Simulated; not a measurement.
# Co2Cr4Be, PBE: a self-consistent calculation at fixed positions

Program: an electronic-structure code (development build), plane waves with its own PAW datasets. The cell is a crystal's, with a point defect. It was generated, and needn't be a real material.

## Input

Lengths are in Å, energies in eV and positions fractional. Keys for the starting density, mixing and convergence are left out.

```yaml
crystal:
  lattice:
    - [-0.054645, 4.367235, 4.526377]
    - [4.17317, 0.060889, 4.410842]
    - [4.240109, 4.318639, -0.006049]
  atoms:
    - { symbol: Co, position: [0.958047, 0.995358, 0.018536] }
    - { symbol: Co, position: [0.250796, 0.253944, 0.250303] }
    - { symbol: Cr, position: [0.610882, 0.665862, 0.628854] }
    - { symbol: Cr, position: [0.112483, 0.628803, 0.65633] }
    - { symbol: Cr, position: [0.621485, 0.608634, 0.117296] }
    - { symbol: Cr, position: [0.669246, 0.075905, 0.633476] }
    - { symbol: Be, position: [0.191922, 0.651561, 0.896655] }
kpoints:
  mp_grid: { grid: [4, 4, 4], shift: [0.5, 0.5, 0.0] }
magnetization:
  spin_polarized: false
scf:
  occupations: { method: fermi_dirac }
  lower_state_search: "off"
hamiltonian:
  pseudopotentials: { kind: paw }
  xc: pbe
basis:
  ecutwfc: 420
```

## Result

- Free energy: -23836.8018 eV per cell, -3405.2574 eV per atom (its zero depends on the PAW datasets)
- Energy extrapolated to zero smearing: -23836.4088 eV per cell
- Valence electrons: 92
- k-points at the start of the run: 32
- Spin: not polarised

Electrons near each atom are the smooth valence density's integral over a sphere (radii in Å: Co 1.39, Cr 1.40, Be 1.31). The spheres may overlap, only waves up to 11 Å⁻¹ are summed, and the values aren't ionic charges.

| Atom | Electrons |
|---|---|
| Co 1 | 15.94 |
| Co 2 | 15.83 |
| Cr 3 | 12.77 |
| Cr 4 | 13.04 |
| Cr 5 | 12.65 |
| Cr 6 | 12.72 |
| Be 7 | 2.66 |

Long-wave Fourier components of the smooth valence density, as its integral over the cell times exp(-iG·r), in electrons:

| h k l | d, Å | Re | Im |
|---|---|---|---|
| 1 0 0 | 5.088 | 0.59 | 6.08 |
| 0 0 1 | 5.017 | 2.15 | 3.38 |
| 1 1 1 | 5.005 | 0.18 | 0.68 |
| 0 1 0 | 4.915 | 1.15 | 7.37 |
| 1 1 0 | 4.469 | -1.42 | 5.96 |
| 1 0 1 | 4.311 | -1.56 | 2.14 |
| 0 1 1 | 4.233 | -11.4 | -0.34 |
| 2 1 1 | 3.142 | 24.6 | 5.99 |
| 1 0 -1 | 3.117 | 24.5 | 0.65 |
| 0 1 -1 | 3.065 | 25.6 | -2.24 |
| 1 2 1 | 3.031 | 25.4 | 3.77 |
| 1 1 2 | 3.026 | 24.7 | -3.08 |
| 1 -1 0 | 3.015 | 25.3 | 9.93 |
| 2 1 0 | 2.712 | 20.4 | 33.0 |

This state isn't known to be the ground state.
